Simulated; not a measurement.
# F2S2Cs2, Hartree-Fock: a self-consistent calculation at fixed positions

Program: an electronic-structure code (development build), plane waves with its own PAW datasets. The cell is a known structure type with other elements put in, at an estimated volume. It was generated, and needn't be a real material.

## Input

Lengths are in Å, energies in eV and positions fractional. Keys for the starting density, mixing and convergence are left out.

```yaml
crystal:
  lattice:
    - [4.103776, 0.0, 0.0]
    - [0.0, 4.103776, 0.0]
    - [0.0, 0.0, 7.2865]
  atoms:
    - { symbol: F, position: [0.75, 0.25, 0.0] }
    - { symbol: F, position: [0.25, 0.75, 0.0] }
    - { symbol: S, position: [0.25, 0.25, 0.6487] }
    - { symbol: S, position: [0.75, 0.75, 0.3513] }
    - { symbol: Cs, position: [0.25, 0.25, 0.2296] }
    - { symbol: Cs, position: [0.75, 0.75, 0.7704] }
kpoints:
  mp_grid: { grid: [3, 3, 2], shift: [0, 0, 0] }
magnetization:
  spin_polarized: false
scf:
  occupations: { method: fermi_dirac }
hamiltonian:
  pseudopotentials: { kind: paw }
  xc: hf
basis:
  ecutwfc: 420
```

## Result

The hybrid ran on the mesh above. Its free energy and density were then corrected to a 5×5×3 mesh, by adding the change that a PBE run showed between the two meshes.

- Free energy: -14579.0051 eV per cell, -2429.8342 eV per atom (its zero depends on the PAW datasets)
- Valence electrons: 44
- k-points at the start of the run: 6
- Spin: not polarised

Electrons near each atom are the smooth valence density's integral over a sphere (radii in Å: F 0.96, S 1.32, Cs 1.40). The spheres may overlap, only waves up to 11 Å⁻¹ are summed, and the values aren't ionic charges.

| Atom | Electrons |
|---|---|
| F 1 | 6.85 |
| F 2 | 6.85 |
| S 3 | 4.88 |
| S 4 | 4.88 |
| Cs 5 | 6.80 |
| Cs 6 | 6.80 |

Long-wave Fourier components of the smooth valence density, as its integral over the cell times exp(-iG·r), in electrons:

| h k l | d, Å | Re | Im |
|---|---|---|---|
| 0 0 1 | 7.287 | 9.52 | 0.00 |
| 0 0 2 | 3.643 | 2.21 | 0.00 |
| 0 1 1 | 3.576 | -3.10 | 0.00 |
| 0 1 -1 | 3.576 | 3.10 | 0.00 |
| 1 0 1 | 3.576 | -3.10 | 0.00 |
| 1 0 -1 | 3.576 | 3.10 | 0.00 |
| 1 1 0 | 2.902 | 1.44 | 0.00 |
| 1 -1 0 | 2.902 | -1.44 | 0.00 |
| 0 1 2 | 2.724 | -5.49 | 0.00 |
| 0 1 -2 | 2.724 | 5.49 | 0.00 |
| 1 0 2 | 2.724 | -5.49 | 0.00 |
| 1 0 -2 | 2.724 | 5.49 | 0.00 |
| 1 1 1 | 2.696 | 12.4 | 0.00 |
| 1 1 -1 | 2.696 | 12.4 | 0.00 |

This state isn't known to be the ground state.
